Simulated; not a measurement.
# La2F12Sn2, a composed functional: a self-consistent calculation at fixed positions

Program: an electronic-structure code (development build), plane waves with its own PAW datasets. The cell is a known structure type with other elements put in, then strained and with its atoms displaced. It was generated, and needn't be a real material.

## Input

Lengths are in Å, energies in eV and positions fractional. Keys for the starting density, mixing and convergence are left out.

```yaml
crystal:
  lattice:
    - [4.897996, -0.030825, -0.047655]
    - [-0.030825, 5.209064, -0.007228]
    - [-0.081956, -0.012431, 9.25598]
  atoms:
    - { symbol: La, position: [0.998119, 0.007868, 0.007243] }
    - { symbol: La, position: [0.033499, 0.001369, 0.508859] }
    - { symbol: F, position: [0.180242, 0.201898, 0.250932] }
    - { symbol: F, position: [0.847307, 0.172865, 0.771411] }
    - { symbol: F, position: [0.808664, 0.796099, 0.256409] }
    - { symbol: F, position: [0.179446, 0.815866, 0.766754] }
    - { symbol: F, position: [0.7979, 0.803244, 0.770847] }
    - { symbol: F, position: [0.184309, 0.821108, 0.254791] }
    - { symbol: F, position: [0.184255, 0.213792, 0.749401] }
    - { symbol: F, position: [0.791938, 0.170811, 0.250334] }
    - { symbol: F, position: [0.963799, 0.462019, 0.506352] }
    - { symbol: F, position: [0.505559, 0.976688, 0.999929] }
    - { symbol: F, position: [0.497303, 0.56696, 0.99304] }
    - { symbol: F, position: [0.497486, 0.487169, 0.521429] }
    - { symbol: Sn, position: [0.510482, 0.519956, 0.25961] }
    - { symbol: Sn, position: [0.486827, 0.480603, 0.742366] }
kpoints:
  mp_grid: { grid: [4, 4, 2], shift: [0.5, 0.5, 0.0] }
magnetization:
  spin_polarized: false
scf:
  occupations: { method: fermi_dirac, width: 0.0302 }
  lower_state_search: "off"
hamiltonian:
  pseudopotentials: { kind: paw }
  xc:
    exchange: { pbe: { weight: 1.0, kappa: 0.832, mu: 0.1681 } }
    correlation: { pbe: { weight: 1.0, beta: 0.0614 } }
basis:
  ecutwfc: 420
```

## Result

- Free energy: -34015.6986 eV per cell, -2125.9812 eV per atom (its zero depends on the PAW datasets)
- Energy extrapolated to zero smearing: -34015.6925 eV per cell
- Valence electrons: 134
- k-points at the start of the run: 16
- Spin: not polarised

Electrons near each atom are the smooth valence density's integral over a sphere (radii in Å: La 1.40, F 0.96, Sn 1.40). The spheres may overlap, only waves up to 11 Å⁻¹ are summed, and the values aren't ionic charges.

| Atom | Electrons |
|---|---|
| La 1 | 8.01 |
| La 2 | 7.93 |
| F 3 | 6.70 |
| F 4 | 6.74 |
| F 5 | 6.75 |
| F 6 | 6.70 |
| F 7 | 6.70 |
| F 8 | 6.72 |
| F 9 | 6.78 |
| F 10 | 6.70 |
| F 11 | 6.66 |
| F 12 | 6.69 |
| F 13 | 6.63 |
| F 14 | 6.69 |
| Sn 15 | 12.08 |
| Sn 16 | 12.18 |

Long-wave Fourier components of the smooth valence density, as its integral over the cell times exp(-iG·r), in electrons:

| h k l | d, Å | Re | Im |
|---|---|---|---|
| 0 0 1 | 9.255 | 0.78 | 1.38 |
| 0 1 0 | 5.209 | -0.92 | 1.32 |
| 1 0 0 | 4.897 | -0.79 | 0.15 |
| 0 0 2 | 4.627 | -33.3 | 3.01 |
| 0 1 -1 | 4.545 | 12.7 | 7.41 |
| 0 1 1 | 4.534 | 17.9 | 3.80 |
| 1 0 -1 | 4.362 | -13.2 | 0.35 |
| 1 0 1 | 4.296 | -8.55 | 1.78 |
| 1 -1 0 | 3.590 | 36.6 | 4.71 |
| 1 1 0 | 3.546 | 32.8 | -6.04 |
| 0 1 -2 | 3.464 | 2.44 | -1.33 |
| 0 1 2 | 3.454 | -2.92 | 3.33 |
| 1 0 -2 | 3.395 | -0.56 | -0.95 |
| 1 -1 -1 | 3.360 | -0.30 | 3.08 |

This state isn't known to be the ground state.
